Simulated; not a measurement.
# Ho2P2O8, a composed functional: a self-consistent calculation at fixed positions

Program: an electronic-structure code (development build), plane waves with its own PAW datasets. The cell matches entry 9001657 of the Crystallography Open Database, at 0.976 times its volume per atom.

## Input

Lengths are in Å, energies in eV and positions fractional. Keys for the starting density, mixing and convergence are left out.

```yaml
crystal:
  lattice:
    - [-3.4111, 3.4111, 2.984694]
    - [3.4111, -3.4111, 2.984694]
    - [3.4111, 3.4111, -2.984694]
  atoms:
    - { symbol: Ho, position: [0.875, 0.125, 0.75] }
    - { symbol: Ho, position: [0.125, 0.875, 0.25] }
    - { symbol: P, position: [0.625, 0.375, 0.25] }
    - { symbol: P, position: [0.375, 0.625, 0.75] }
    - { symbol: O, position: [0.2922, 0.2165, 0.0757] }
    - { symbol: O, position: [0.2165, 0.6408, 0.9243] }
    - { symbol: O, position: [0.6408, 0.2165, 0.4243] }
    - { symbol: O, position: [0.2165, 0.2922, 0.5757] }
    - { symbol: O, position: [0.7078, 0.7835, 0.9243] }
    - { symbol: O, position: [0.7835, 0.7078, 0.4243] }
    - { symbol: O, position: [0.3592, 0.7835, 0.5757] }
    - { symbol: O, position: [0.7835, 0.3592, 0.0757] }
kpoints:
  mp_grid: { grid: [4, 4, 4], shift: [0.5, 0.5, 0.5] }
magnetization:
  spin_polarized: false
scf:
  occupations: { method: fermi_dirac, width: 0.0463 }
  lower_state_search: "off"
hamiltonian:
  pseudopotentials: { kind: paw }
  xc: { exchange: { b88: 0.36, rpbe: 0.64 }, correlation: pbe }
basis:
  ecutwfc: 420
```

## Result

- Free energy: -28752.8818 eV per cell, -2396.0735 eV per atom (its zero depends on the PAW datasets)
- Energy extrapolated to zero smearing: -28752.6315 eV per cell
- Valence electrons: 100
- k-points at the start of the run: 11
- Spin: not polarised

Electrons near each atom are the smooth valence density's integral over a sphere (radii in Å: Ho 1.40, P 1.39, O 0.95). The spheres may overlap, only waves up to 11 Å⁻¹ are summed, and the values aren't ionic charges.

| Atom | Electrons |
|---|---|
| Ho 1 | 19.00 |
| Ho 2 | 19.00 |
| P 3 | 10.26 |
| P 4 | 10.26 |
| O 5 | 5.96 |
| O 6 | 5.96 |
| O 7 | 5.96 |
| O 8 | 5.96 |
| O 9 | 5.96 |
| O 10 | 5.96 |
| O 11 | 5.96 |
| O 12 | 5.96 |

Long-wave Fourier components of the smooth valence density, as its integral over the cell times exp(-iG·r), in electrons:

| h k l | d, Å | Re | Im |
|---|---|---|---|
| 0 1 0 | 4.492 | 14.4 | 0.00 |
| 0 1 -1 | 4.492 | -14.4 | 0.00 |
| 1 0 0 | 4.492 | 14.4 | 0.00 |
| 1 0 -1 | 4.492 | 14.4 | 0.00 |
| 1 -1 1 | 3.411 | -41.3 | 0.00 |
| 1 -1 -1 | 3.411 | 41.3 | 0.00 |
| 0 1 1 | 2.717 | 6.50 | 0.00 |
| 0 1 -2 | 2.717 | -6.50 | 0.00 |
| 1 0 1 | 2.717 | -6.50 | 0.00 |
| 1 0 -2 | 2.717 | -6.50 | 0.00 |
| 1 -2 0 | 2.717 | -6.50 | 0.00 |
| 1 -2 1 | 2.717 | -6.50 | 0.00 |
| 2 -1 0 | 2.717 | -6.50 | 0.00 |
| 2 -1 -1 | 2.717 | 6.50 | 0.00 |

This state isn't known to be the ground state.
